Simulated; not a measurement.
# KBr, a composed functional: a self-consistent calculation at fixed positions

Program: an electronic-structure code (development build), plane waves with its own PAW datasets. The cell is a known structure type with other elements put in, at an estimated volume. It was generated, and needn't be a real material.

## Input

Lengths are in Å, energies in eV and positions fractional. Keys for the starting density, mixing and convergence are left out.

```yaml
crystal:
  lattice:
    - [0.0, 3.20273, 3.20273]
    - [3.20273, 0.0, 3.20273]
    - [3.20273, 3.20273, 0.0]
  atoms:
    - { symbol: K, position: [0.0, 0.0, 0.0] }
    - { symbol: Br, position: [0.5, 0.5, 0.5] }
kpoints:
  mp_grid: { grid: [5, 5, 5], shift: [0.0, 0.0, 0.0] }
magnetization:
  spin_polarized: false
scf:
  occupations: { method: methfessel_paxton, width: 0.0305 }
  lower_state_search: "off"
hamiltonian:
  pseudopotentials: { kind: paw }
  xc:
    exchange: { pbe: { weight: 1.0, kappa: 0.749, mu: 0.2351 } }
    correlation: lda
basis:
  ecutwfc: 420
```

## Result

- Free energy: -4395.2904 eV per cell, -2197.6452 eV per atom (its zero depends on the PAW datasets)
- Energy extrapolated to zero smearing: -4395.2904 eV per cell
- Valence electrons: 16
- k-points at the start of the run: 10
- Spin: not polarised

Electrons near each atom are the smooth valence density's integral over a sphere (radii in Å: K 1.40, Br 1.40). The spheres may overlap, only waves up to 11 Å⁻¹ are summed, and the values aren't ionic charges.

| Atom | Electrons |
|---|---|
| K 1 | 7.86 |
| Br 2 | 6.16 |

Long-wave Fourier components of the smooth valence density, as its integral over the cell times exp(-iG·r), in electrons:

| h k l | d, Å | Re | Im |
|---|---|---|---|
| 0 0 1 | 3.698 | 1.91 | 0.00 |
| 0 1 0 | 3.698 | 1.91 | 0.00 |
| 1 0 0 | 3.698 | 1.91 | 0.00 |
| 1 1 1 | 3.698 | 1.91 | 0.00 |
| 0 1 1 | 3.203 | 8.66 | 0.00 |
| 1 0 1 | 3.203 | 8.66 | 0.00 |
| 1 1 0 | 3.203 | 8.66 | 0.00 |
| 0 1 -1 | 2.265 | 4.99 | 0.00 |
| 1 0 -1 | 2.265 | 4.99 | 0.00 |
| 1 1 2 | 2.265 | 4.99 | 0.00 |
| 1 2 1 | 2.265 | 4.99 | 0.00 |
| 1 -1 0 | 2.265 | 4.99 | 0.00 |
| 2 1 1 | 2.265 | 4.99 | 0.00 |
| 0 1 2 | 1.931 | 2.18 | 0.00 |

This state isn't known to be the ground state.
